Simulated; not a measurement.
# Y2Cl2Mo2O8, r2SCAN: a self-consistent calculation at fixed positions

Program: an electronic-structure code (development build), plane waves with its own PAW datasets. The cell is disordered. It was generated, and needn't be a real material.

## Input

Lengths are in Å, energies in eV and positions fractional. Keys for the starting density, mixing and convergence are left out.

```yaml
crystal:
  lattice:
    - [6.251769, -0.693368, -0.363]
    - [1.901826, 6.40338, -0.472483]
    - [0.098129, -0.080406, 5.909449]
  atoms:
    - { symbol: "Y", position: [0.457856, 0.133797, 0.598306] }
    - { symbol: "Y", position: [0.251864, 0.666995, 0.352751] }
    - { symbol: Cl, position: [0.057281, 0.960797, 0.758788] }
    - { symbol: Cl, position: [0.777996, 0.745543, 0.69262] }
    - { symbol: Mo, position: [0.74031, 0.550705, 0.090514] }
    - { symbol: Mo, position: [0.92151, 0.312453, 0.51847] }
    - { symbol: O, position: [0.170569, 0.275981, 0.008338] }
    - { symbol: O, position: [0.095418, 0.564066, 0.785582] }
    - { symbol: O, position: [0.749847, 0.017807, 0.959289] }
    - { symbol: O, position: [0.783112, 0.86627, 0.354633] }
    - { symbol: O, position: [0.474931, 0.002145, 0.100381] }
    - { symbol: O, position: [0.549125, 0.529721, 0.700255] }
    - { symbol: O, position: [0.463783, 0.29958, 0.130885] }
    - { symbol: O, position: [0.974222, 0.013016, 0.201546] }
kpoints:
  mp_grid: { grid: [3, 3, 3], shift: [0.5, 0.5, 0.5] }
magnetization:
  spin_polarized: false
scf:
  occupations: { method: fermi_dirac }
  lower_state_search: "off"
hamiltonian:
  pseudopotentials: { kind: paw }
  xc: r2scan
total_charge: 2
basis:
  ecutwfc: 500
```

## Result

- Free energy: -24352.5450 eV per cell, -1739.4675 eV per atom (its zero depends on the PAW datasets)
- Energy extrapolated to zero smearing: -24352.2993 eV per cell
- Valence electrons: 110
- k-points at the start of the run: 14
- Spin: not polarised

Electrons near each atom are the smooth valence density's integral over a sphere (radii in Å: Y 1.40, Cl 1.28, Mo 1.40, O 0.95). The spheres may overlap, only waves up to 11 Å⁻¹ are summed, and the values aren't ionic charges.

| Atom | Electrons |
|---|---|
| Y 1 | 8.36 |
| Y 2 | 8.34 |
| Cl 3 | 6.06 |
| Cl 4 | 6.04 |
| Mo 5 | 11.73 |
| Mo 6 | 11.83 |
| O 7 | 5.17 |
| O 8 | 5.30 |
| O 9 | 5.22 |
| O 10 | 5.31 |
| O 11 | 5.20 |
| O 12 | 5.36 |
| O 13 | 5.25 |
| O 14 | 5.23 |

Long-wave Fourier components of the smooth valence density, as its integral over the cell times exp(-iG·r), in electrons:

| h k l | d, Å | Re | Im |
|---|---|---|---|
| 0 1 0 | 6.569 | -1.67 | -3.52 |
| 1 0 0 | 6.195 | 5.46 | 13.5 |
| 0 0 1 | 5.890 | 1.68 | -0.72 |
| 1 1 0 | 4.971 | -6.57 | 1.85 |
| 0 1 -1 | 4.554 | 0.71 | 2.21 |
| 1 0 -1 | 4.325 | -6.66 | -0.74 |
| 0 1 1 | 4.235 | 2.42 | -3.56 |
| 1 0 1 | 4.215 | -4.47 | 5.49 |
| 1 -1 0 | 4.153 | 6.30 | -2.05 |
| 1 1 -1 | 3.950 | -6.70 | 5.44 |
| 1 1 1 | 3.664 | -6.35 | -1.61 |
| 1 -1 1 | 3.441 | 12.2 | -6.12 |
| 1 -1 -1 | 3.349 | 8.87 | -5.85 |
| 0 2 0 | 3.284 | 9.66 | -5.93 |

This state isn't known to be the ground state.
